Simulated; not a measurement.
# Zr4Br4, r2SCAN: a self-consistent calculation at fixed positions

Program: an electronic-structure code (development build), plane waves with its own PAW datasets. The cell is strained, with displaced atoms. It was generated, and needn't be a real material.

## Input

Lengths are in Å, energies in eV and positions fractional. Keys for the starting density, mixing and convergence are left out.

```yaml
crystal:
  lattice:
    - [5.196029, 2.941341, -0.037326]
    - [-1.758517, 2.987254, -0.042758]
    - [-1.738008, 0.875714, 9.390336]
  atoms:
    - { symbol: Zr, position: [0.12556, 0.798274, 0.612642] }
    - { symbol: Zr, position: [0.61412, 0.261921, 0.599947] }
    - { symbol: Zr, position: [0.375677, 0.853329, 0.396916] }
    - { symbol: Zr, position: [0.878746, 0.471406, 0.338086] }
    - { symbol: Br, position: [0.147022, 0.40049, 0.177008] }
    - { symbol: Br, position: [0.645644, 0.970754, 0.165867] }
    - { symbol: Br, position: [0.317231, 0.030216, 0.831203] }
    - { symbol: Br, position: [0.767464, 0.536486, 0.830481] }
kpoints:
  mp_grid: { grid: [3, 5, 2], shift: [0.0, 0.0, 0.0] }
magnetization:
  spin_polarized: false
scf:
  occupations: { method: fermi_dirac }
  lower_state_search: "off"
hamiltonian:
  pseudopotentials: { kind: paw }
  xc: r2scan
basis:
  ecutwfc: 500
```

## Result

- Free energy: -27957.7488 eV per cell, -3494.7186 eV per atom (its zero depends on the PAW datasets)
- Energy extrapolated to zero smearing: -27957.7174 eV per cell
- Valence electrons: 76
- k-points at the start of the run: 16
- Spin: not polarised

Electrons near each atom are the smooth valence density's integral over a sphere (radii in Å: Zr 1.40, Br 1.40). The spheres may overlap, only waves up to 11 Å⁻¹ are summed, and the values aren't ionic charges.

| Atom | Electrons |
|---|---|
| Zr 1 | 10.02 |
| Zr 2 | 10.03 |
| Zr 3 | 10.16 |
| Zr 4 | 10.13 |
| Br 5 | 6.30 |
| Br 6 | 6.26 |
| Br 7 | 6.21 |
| Br 8 | 6.17 |

Long-wave Fourier components of the smooth valence density, as its integral over the cell times exp(-iG·r), in electrons:

| h k l | d, Å | Re | Im |
|---|---|---|---|
| 0 0 1 | 9.403 | -19.6 | -2.43 |
| 1 0 0 | 5.929 | -2.09 | -0.22 |
| 1 0 -1 | 5.304 | -0.18 | 5.42 |
| 1 0 1 | 4.768 | 2.96 | -0.62 |
| 0 0 2 | 4.701 | -7.45 | -0.28 |
| 1 0 -2 | 3.915 | -4.34 | -2.11 |
| 1 0 2 | 3.489 | -4.30 | -3.49 |
| 0 1 0 | 3.423 | -0.43 | 2.65 |
| 0 1 1 | 3.393 | 0.18 | 0.15 |
| 0 0 3 | 3.134 | 0.73 | 5.04 |
| 0 1 -1 | 3.065 | -0.93 | -6.66 |
| 0 1 2 | 3.002 | -0.82 | -2.10 |
| 1 -1 -1 | 2.998 | -2.23 | 3.94 |
| 1 1 0 | 2.967 | -0.62 | -6.16 |

This state isn't known to be the ground state.
